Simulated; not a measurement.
# O2RuSr, r2SCAN50: a self-consistent calculation at fixed positions

Program: an electronic-structure code (development build), plane waves with its own PAW datasets. The cell is a known structure type with other elements put in, then strained and with its atoms displaced. It was generated, and needn't be a real material.

## Input

Lengths are in Å, energies in eV and positions fractional. Keys for the starting density, mixing and convergence are left out.

```yaml
crystal:
  lattice:
    - [1.64451, 2.807345, 0.010791]
    - [-1.676784, 2.825978, 0.001732]
    - [0.025832, -1.865743, 5.540673]
  atoms:
    - { symbol: O, position: [0.225547, 0.211144, 0.675392] }
    - { symbol: O, position: [0.778731, 0.775478, 0.315909] }
    - { symbol: Ru, position: [0.014582, 0.986508, 0.001267] }
    - { symbol: Sr, position: [0.507687, 0.497002, 0.491645] }
kpoints:
  mp_grid: { grid: [4, 4, 2], shift: [0, 0, 0] }
magnetization:
  spin_polarized: false
scf:
  occupations: { method: fermi_dirac }
hamiltonian:
  pseudopotentials: { kind: paw }
  xc: r2scan50
basis:
  ecutwfc: 500
```

## Result

The hybrid ran on the mesh above. Its free energy and density were then corrected to a 6×6×3 mesh, by adding the change that an r2SCAN run showed between the two meshes.

- Free energy: -10574.1518 eV per cell, -2643.5380 eV per atom (its zero depends on the PAW datasets)
- Valence electrons: 38
- k-points at the start of the run: 20
- Spin: not polarised

Electrons near each atom are the smooth valence density's integral over a sphere (radii in Å: O 0.95, Ru 1.40, Sr 1.40). The spheres may overlap, only waves up to 11 Å⁻¹ are summed, and the values aren't ionic charges.

| Atom | Electrons |
|---|---|
| O 1 | 5.74 |
| O 2 | 5.76 |
| Ru 3 | 14.33 |
| Sr 4 | 8.95 |

Long-wave Fourier components of the smooth valence density, as its integral over the cell times exp(-iG·r), in electrons:

| h k l | d, Å | Re | Im |
|---|---|---|---|
| 0 0 1 | 5.545 | 0.86 | -0.64 |
| 0 1 0 | 2.832 | 6.29 | 0.75 |
| 1 0 0 | 2.809 | 5.95 | -0.63 |
| 1 1 -1 | 2.775 | 5.13 | 0.36 |
| 0 0 2 | 2.772 | 7.71 | 0.00 |
| 0 1 -1 | 2.720 | 4.60 | 0.55 |
| 1 0 -1 | 2.688 | 4.57 | -0.80 |
| 1 1 0 | 2.671 | 4.82 | -0.40 |
| 0 1 1 | 2.362 | 16.7 | 1.22 |
| 1 0 1 | 2.357 | 16.8 | -0.63 |
| 1 1 -2 | 2.327 | 16.8 | -0.53 |
| 0 1 -2 | 2.178 | 8.13 | 0.87 |
| 1 0 -2 | 2.156 | 8.24 | -0.38 |
| 1 1 1 | 2.154 | 8.70 | 0.10 |

This state isn't known to be the ground state.
